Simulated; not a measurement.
# CaCuO2, a composed functional: a self-consistent calculation at fixed positions

Program: an electronic-structure code (development build), plane waves with its own PAW datasets. The cell is strained, with displaced atoms. It was generated, and needn't be a real material.

## Input

Lengths are in Å, energies in eV and positions fractional. Keys for the starting density, mixing and convergence are left out.

```yaml
crystal:
  lattice:
    - [3.930575, 0.135607, -0.011424]
    - [0.135607, 3.820813, 0.091118]
    - [-0.009413, 0.075078, 3.09766]
  atoms:
    - { symbol: Ca, position: [0.503759, 0.500017, 0.512299] }
    - { symbol: Cu, position: [0.007653, 0.974231, 0.032139], spin: 1.0 }
    - { symbol: O, position: [0.997534, 0.485399, 0.007454] }
    - { symbol: O, position: [0.503314, 0.995099, 0.998757] }
kpoints:
  mp_grid: { grid: [5, 5, 6], shift: [0, 0, 0] }
magnetization:
  spin_polarized: true
scf:
  occupations: { method: gaussian, width: 0.0556 }
hamiltonian:
  pseudopotentials: { kind: paw }
  xc: { exchange: pbesol, correlation: pbesol, exx: { coeff: 0.078 } }
basis:
  ecutwfc: 420
```

## Result

- Free energy: -9512.6391 eV per cell, -2378.1598 eV per atom (its zero depends on the PAW datasets)
- Energy extrapolated to zero smearing: -9512.6390 eV per cell
- Valence electrons: 41
- k-points at the start of the run: 76
- Spin: collinear
- Total spin moment of the cell: about 0.0 μB

Electrons near each atom are the smooth valence density's integral over a sphere (radii in Å: Ca 1.40, Cu 1.40, O 0.95). The spheres may overlap, only waves up to 11 Å⁻¹ are summed, and the values aren't ionic charges. The spin moments are the program's own, from other spheres that don't overlap.

| Atom | Electrons | Spin moment, μB |
|---|---|---|
| Ca 1 | 8.63 | 0.00 |
| Cu 2 | 19.21 | -0.02 |
| O 3 | 5.68 | -0.01 |
| O 4 | 5.66 | -0.01 |

Long-wave Fourier components of the smooth valence density, as its integral over the cell times exp(-iG·r), in electrons:

| h k l | d, Å | Re | Im |
|---|---|---|---|
| 1 0 0 | 3.923 | 9.06 | -0.42 |
| 0 1 0 | 3.811 | 8.87 | 2.24 |
| 0 0 1 | 3.095 | 17.7 | -2.67 |
| 1 1 0 | 2.835 | 10.7 | 0.96 |
| 1 -1 0 | 2.642 | 10.1 | -2.44 |
| 0 1 1 | 2.461 | 17.7 | -0.91 |
| 1 0 -1 | 2.440 | 17.4 | 2.59 |
| 1 0 1 | 2.420 | 17.1 | -3.73 |
| 0 1 -1 | 2.347 | 16.3 | 4.45 |
| 1 1 1 | 2.122 | 1.51 | -0.91 |
| 1 1 -1 | 2.060 | 1.16 | 2.94 |
| 1 -1 -1 | 2.050 | 1.71 | -0.02 |
| 1 -1 1 | 1.972 | 1.01 | -3.68 |
| 2 0 0 | 1.962 | 20.5 | -1.28 |

This state isn't known to be the ground state.
